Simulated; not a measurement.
# Sr5Cl10, a composed functional: a self-consistent calculation at fixed positions

Program: an electronic-structure code (development build), plane waves with its own PAW datasets. The cell is a slab in vacuum. It was generated, and needn't be a real material.

## Input

Lengths are in Å, energies in eV and positions fractional. Keys for the starting density, mixing and convergence are left out.

```yaml
crystal:
  lattice:
    - [4.902772, 0.0, 0.0]
    - [2.506298, 4.187001, 0.0]
    - [0.0, 0.0, 30.824071]
  atoms:
    - { symbol: Sr, position: [0.179423, 0.164016, 0.063448] }
    - { symbol: Sr, position: [0.485623, 0.521112, 0.205995] }
    - { symbol: Sr, position: [0.837432, 0.814149, 0.332493] }
    - { symbol: Sr, position: [0.122091, 0.135188, 0.463185] }
    - { symbol: Sr, position: [0.454931, 0.482584, 0.600828] }
    - { symbol: Cl, position: [0.461315, 0.487961, 0.101779] }
    - { symbol: Cl, position: [0.817249, 0.829072, 0.231526] }
    - { symbol: Cl, position: [0.117772, 0.143072, 0.367566] }
    - { symbol: Cl, position: [0.492774, 0.476692, 0.497357] }
    - { symbol: Cl, position: [0.747823, 0.78894, 0.627701] }
    - { symbol: Cl, position: [0.832301, 0.842833, 0.035328] }
    - { symbol: Cl, position: [0.152573, 0.173431, 0.162114] }
    - { symbol: Cl, position: [0.518067, 0.442027, 0.299766] }
    - { symbol: Cl, position: [0.770061, 0.838372, 0.430319] }
    - { symbol: Cl, position: [0.067476, 0.167018, 0.562052] }
kpoints:
  mp_grid: { grid: [4, 4, 1], shift: [0.0, 0.5, 0.0] }
magnetization:
  spin_polarized: false
scf:
  occupations: { method: fermi_dirac }
  lower_state_search: "off"
hamiltonian:
  pseudopotentials: { kind: paw }
  xc:
    exchange: { pbe: { weight: 1.0, kappa: 1.277, mu: 0.2616 } }
    correlation: pbe
basis:
  ecutwfc: 420
```

## Result

- Free energy: -28834.5859 eV per cell, -1922.3057 eV per atom (its zero depends on the PAW datasets)
- Energy extrapolated to zero smearing: -28834.5859 eV per cell
- Valence electrons: 120
- k-points at the start of the run: 8
- Spin: not polarised

Electrons near each atom are the smooth valence density's integral over a sphere (radii in Å: Sr 1.40, Cl 1.28). The spheres may overlap, only waves up to 11 Å⁻¹ are summed, and the values aren't ionic charges.

| Atom | Electrons |
|---|---|
| Sr 1 | 7.97 |
| Sr 2 | 7.98 |
| Sr 3 | 7.99 |
| Sr 4 | 7.99 |
| Sr 5 | 7.98 |
| Cl 6 | 6.29 |
| Cl 7 | 6.31 |
| Cl 8 | 6.31 |
| Cl 9 | 6.30 |
| Cl 10 | 6.29 |
| Cl 11 | 6.27 |
| Cl 12 | 6.27 |
| Cl 13 | 6.31 |
| Cl 14 | 6.30 |
| Cl 15 | 6.29 |

Long-wave Fourier components of the smooth valence density, as its integral over the cell times exp(-iG·r), in electrons:

| h k l | d, Å | Re | Im |
|---|---|---|---|
| 0 0 1 | 30.824 | -25.2 | -44.1 |
| 0 0 2 | 15.412 | 13.3 | -21.1 |
| 0 0 3 | 10.275 | 0.26 | -0.40 |
| 0 0 4 | 7.706 | -7.14 | -13.4 |
| 0 0 5 | 6.165 | 7.97 | -13.0 |
| 0 0 6 | 5.137 | -3.07 | -0.01 |
| 0 0 7 | 4.403 | -14.3 | -26.5 |
| 1 1 0 | 4.255 | 2.93 | -2.13 |
| 1 1 1 | 4.215 | -2.36 | 2.05 |
| 1 1 -1 | 4.215 | -5.11 | 5.32 |
| 1 0 0 | 4.207 | -0.35 | 1.73 |
| 0 1 0 | 4.187 | -0.25 | -1.94 |
| 1 0 1 | 4.168 | -0.37 | -5.53 |
| 1 0 -1 | 4.168 | -1.40 | -3.38 |

This state isn't known to be the ground state.
